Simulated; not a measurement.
# Mn4Pb2, PBE: a self-consistent calculation at fixed positions

Program: an electronic-structure code (development build), plane waves with its own PAW datasets. The cell is a known structure type with other elements put in, then strained and with its atoms displaced. It was generated, and needn't be a real material.

## Input

Lengths are in Å, energies in eV and positions fractional. Keys for the starting density, mixing and convergence are left out.

```yaml
crystal:
  lattice:
    - [1.976788, 3.893562, 0.113236]
    - [-2.234045, 4.042089, 0.018168]
    - [0.11812, 0.094263, 5.810834]
  atoms:
    - { symbol: Mn, position: [0.420068, 0.31287, 0.789452] }
    - { symbol: Mn, position: [0.657471, 0.606933, 0.254133] }
    - { symbol: Mn, position: [0.98105, 0.011509, 0.038802] }
    - { symbol: Mn, position: [0.025951, 0.929026, 0.475787] }
    - { symbol: Pb, position: [0.349159, 0.326557, 0.247336] }
    - { symbol: Pb, position: [0.672117, 0.609976, 0.817182] }
kpoints:
  mp_grid: { grid: [5, 5, 3], shift: [0.5, 0.0, 0.5] }
magnetization:
  spin_polarized: false
scf:
  occupations: { method: fermi_dirac }
  lower_state_search: "off"
hamiltonian:
  pseudopotentials: { kind: paw }
  xc: pbe
basis:
  ecutwfc: 420
```

## Result

- Free energy: -39399.8070 eV per cell, -6566.6345 eV per atom (its zero depends on the PAW datasets)
- Energy extrapolated to zero smearing: -39399.5441 eV per cell
- Valence electrons: 88
- k-points at the start of the run: 38
- Spin: not polarised

Electrons near each atom are the smooth valence density's integral over a sphere (radii in Å: Mn 1.40, Pb 1.40). The spheres may overlap, only waves up to 11 Å⁻¹ are summed, and the values aren't ionic charges.

| Atom | Electrons |
|---|---|
| Mn 1 | 14.84 |
| Mn 2 | 14.89 |
| Mn 3 | 14.68 |
| Mn 4 | 14.34 |
| Pb 5 | 12.52 |
| Pb 6 | 12.51 |

Long-wave Fourier components of the smooth valence density, as its integral over the cell times exp(-iG·r), in electrons:

| h k l | d, Å | Re | Im |
|---|---|---|---|
| 0 0 1 | 5.804 | 7.65 | -6.72 |
| 1 1 0 | 3.959 | 15.0 | 3.07 |
| 0 1 0 | 3.821 | -2.84 | -1.63 |
| 1 0 0 | 3.610 | -3.03 | 4.29 |
| 1 1 1 | 3.325 | -7.12 | -4.99 |
| 0 1 -1 | 3.227 | -7.80 | -4.50 |
| 1 1 -1 | 3.219 | 5.71 | -0.45 |
| 0 1 1 | 3.158 | 2.77 | -7.62 |
| 1 0 1 | 3.143 | -2.58 | -2.03 |
| 1 0 -1 | 2.993 | -5.22 | 10.1 |
| 0 0 2 | 2.902 | -12.6 | 8.87 |
| 1 1 2 | 2.381 | 20.5 | -0.39 |
| 0 1 -2 | 2.338 | 30.8 | 13.9 |
| 1 0 2 | 2.324 | 30.7 | -9.86 |

This state isn't known to be the ground state.
